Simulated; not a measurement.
# Sr4Li2, a composed functional: a self-consistent calculation at fixed positions

Program: an electronic-structure code (development build), plane waves with its own PAW datasets. The cell is a known structure type with other elements put in, then strained and with its atoms displaced. It was generated, and needn't be a real material.

## Input

Lengths are in Å, energies in eV and positions fractional. Keys for the starting density, mixing and convergence are left out.

```yaml
crystal:
  lattice:
    - [0.003415, 4.669962, -0.000872]
    - [4.660212, 0.003415, -0.00819]
    - [2.346164, 2.338217, -8.23859]
  atoms:
    - { symbol: Sr, position: [0.427764, 0.971074, 0.042878] }
    - { symbol: Sr, position: [0.011835, 0.489685, 0.010685] }
    - { symbol: Sr, position: [0.31042, 0.41449, 0.319254] }
    - { symbol: Sr, position: [0.663751, 0.642169, 0.672419] }
    - { symbol: Li, position: [0.181536, 0.093022, 0.743746] }
    - { symbol: Li, position: [0.810703, 0.829776, 0.319192] }
kpoints:
  mp_grid: { grid: [3, 3, 1], shift: [0, 0, 0] }
magnetization:
  spin_polarized: false
scf:
  occupations: { method: fermi_dirac }
hamiltonian:
  pseudopotentials: { kind: paw }
  xc: { exchange: pbesol, correlation: pbesol, exx: { coeff: 0.173 } }
basis:
  ecutwfc: 420
```

## Result

The hybrid ran on the mesh above. Its free energy and density were then corrected to a 4×4×3 mesh, by adding the change that a PBEsol run showed between the two meshes.

- Free energy: -14419.5348 eV per cell, -2403.2558 eV per atom (its zero depends on the PAW datasets)
- Valence electrons: 46
- k-points at the start of the run: 5
- Spin: not polarised

Electrons near each atom are the smooth valence density's integral over a sphere (radii in Å: Sr 1.40, Li 1.40). The spheres may overlap, only waves up to 11 Å⁻¹ are summed, and the values aren't ionic charges.

| Atom | Electrons |
|---|---|
| Sr 1 | 8.23 |
| Sr 2 | 8.20 |
| Sr 3 | 8.10 |
| Sr 4 | 8.03 |
| Li 5 | 2.65 |
| Li 6 | 2.71 |

Long-wave Fourier components of the smooth valence density, as its integral over the cell times exp(-iG·r), in electrons:

| h k l | d, Å | Re | Im |
|---|---|---|---|
| 0 0 1 | 8.234 | 8.23 | -2.91 |
| 1 0 1 | 4.493 | -4.35 | -3.64 |
| 1 0 0 | 4.492 | -3.42 | -3.84 |
| 0 1 1 | 4.488 | -0.80 | 0.06 |
| 0 1 0 | 4.480 | -6.92 | 3.31 |
| 0 0 2 | 4.117 | 0.46 | -2.88 |
| 0 1 2 | 3.559 | 6.57 | -2.29 |
| 1 0 2 | 3.558 | 7.62 | 1.82 |
| 1 0 -1 | 3.556 | 8.34 | -3.83 |
| 0 1 -1 | 3.546 | 6.09 | -1.85 |
| 1 1 1 | 3.301 | 3.87 | -1.84 |
| 1 -1 0 | 3.296 | 2.71 | 0.90 |
| 1 1 2 | 3.067 | -15.1 | 0.52 |
| 1 -1 -1 | 3.062 | -17.2 | -3.60 |

This state isn't known to be the ground state.
